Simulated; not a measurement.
# Ba2NReO6, r2SCAN +U: a self-consistent calculation at fixed positions

Program: an electronic-structure code (development build), plane waves with its own PAW datasets. The cell is a known structure type with other elements put in, at an estimated volume. It was generated, and needn't be a real material.

## Input

Lengths are in Å, energies in eV and positions fractional. Keys for the starting density, mixing and convergence are left out.

```yaml
crystal:
  lattice:
    - [0.0, 4.05374, 4.05374]
    - [4.05374, 0.0, 4.05374]
    - [4.05374, 4.05374, 0.0]
  atoms:
    - { symbol: Ba, position: [0.25, 0.25, 0.25] }
    - { symbol: Ba, position: [0.75, 0.75, 0.75] }
    - { symbol: "N", position: [0.5, 0.5, 0.5] }
    - { symbol: Re, position: [0.0, 0.0, 0.0], spin: 2.0 }
    - { symbol: O, position: [0.75, 0.25, 0.25] }
    - { symbol: O, position: [0.25, 0.75, 0.25] }
    - { symbol: O, position: [0.25, 0.75, 0.75] }
    - { symbol: O, position: [0.75, 0.25, 0.75] }
    - { symbol: O, position: [0.25, 0.25, 0.75] }
    - { symbol: O, position: [0.75, 0.75, 0.25] }
kpoints:
  mp_grid: { grid: [4, 4, 4], shift: [0.0, 0.0, 0.0] }
magnetization:
  spin_polarized: true
scf:
  occupations: { method: fermi_dirac, width: 0.0609 }
hamiltonian:
  pseudopotentials: { kind: paw }
  xc: r2scan
  hubbard:
    projectors: all-electron-ortho-atomic
    sites: [{ species: Re, l: d, u_eff: 3.91 }]
    double_counting: amf
basis:
  ecutwfc: 500
```

## Result

- Free energy: -26603.3518 eV per cell, -2660.3352 eV per atom (its zero depends on the PAW datasets)
- Energy extrapolated to zero smearing: -26603.3379 eV per cell
- Valence electrons: 76
- k-points at the start of the run: 36 (the crystal's symmetry wasn't imposed)
- Spin: collinear
- Total spin moment of the cell: about 0.0 μB

Electrons near each atom are the smooth valence density's integral over a sphere (radii in Å: Ba 1.40, N 1.02, Re 1.40, O 0.95). The spheres may overlap, only waves up to 11 Å⁻¹ are summed, and the values aren't ionic charges. The spin moments are the program's own, from other spheres that don't overlap.

| Atom | Electrons | Spin moment, μB |
|---|---|---|
| Ba 1 | 7.39 | 0.00 |
| Ba 2 | 7.39 | 0.00 |
| N 3 | 4.06 | -0.96 |
| Re 4 | 13.84 | 0.27 |
| O 5 | 5.61 | 0.11 |
| O 6 | 5.61 | 0.11 |
| O 7 | 5.61 | 0.11 |
| O 8 | 5.61 | 0.11 |
| O 9 | 5.61 | 0.11 |
| O 10 | 5.61 | 0.11 |

Eigenvalues of the Hubbard occupation matrices (spin up; spin down):

- Re 4 5d: 0.39 0.39 0.42 0.42 0.98; 0.34 0.44 0.44 0.50 0.50

Long-wave Fourier components of the smooth valence density, as its integral over the cell times exp(-iG·r), in electrons:

| h k l | d, Å | Re | Im |
|---|---|---|---|
| 0 0 1 | 4.681 | 7.10 | 0.00 |
| 0 1 0 | 4.681 | 7.12 | 0.00 |
| 1 0 0 | 4.681 | 7.12 | 0.00 |
| 1 1 1 | 4.681 | 7.12 | 0.00 |
| 0 1 1 | 4.054 | 13.7 | 0.00 |
| 1 0 1 | 4.054 | 13.7 | 0.00 |
| 1 1 0 | 4.054 | 13.7 | 0.00 |
| 0 1 -1 | 2.866 | 7.98 | 0.00 |
| 1 0 -1 | 2.866 | 7.98 | 0.00 |
| 1 1 2 | 2.866 | 7.98 | 0.00 |
| 1 2 1 | 2.866 | 8.11 | 0.00 |
| 1 -1 0 | 2.866 | 8.11 | 0.00 |
| 2 1 1 | 2.866 | 8.11 | 0.00 |
| 0 1 2 | 2.445 | 3.72 | 0.00 |

This state isn't known to be the ground state.
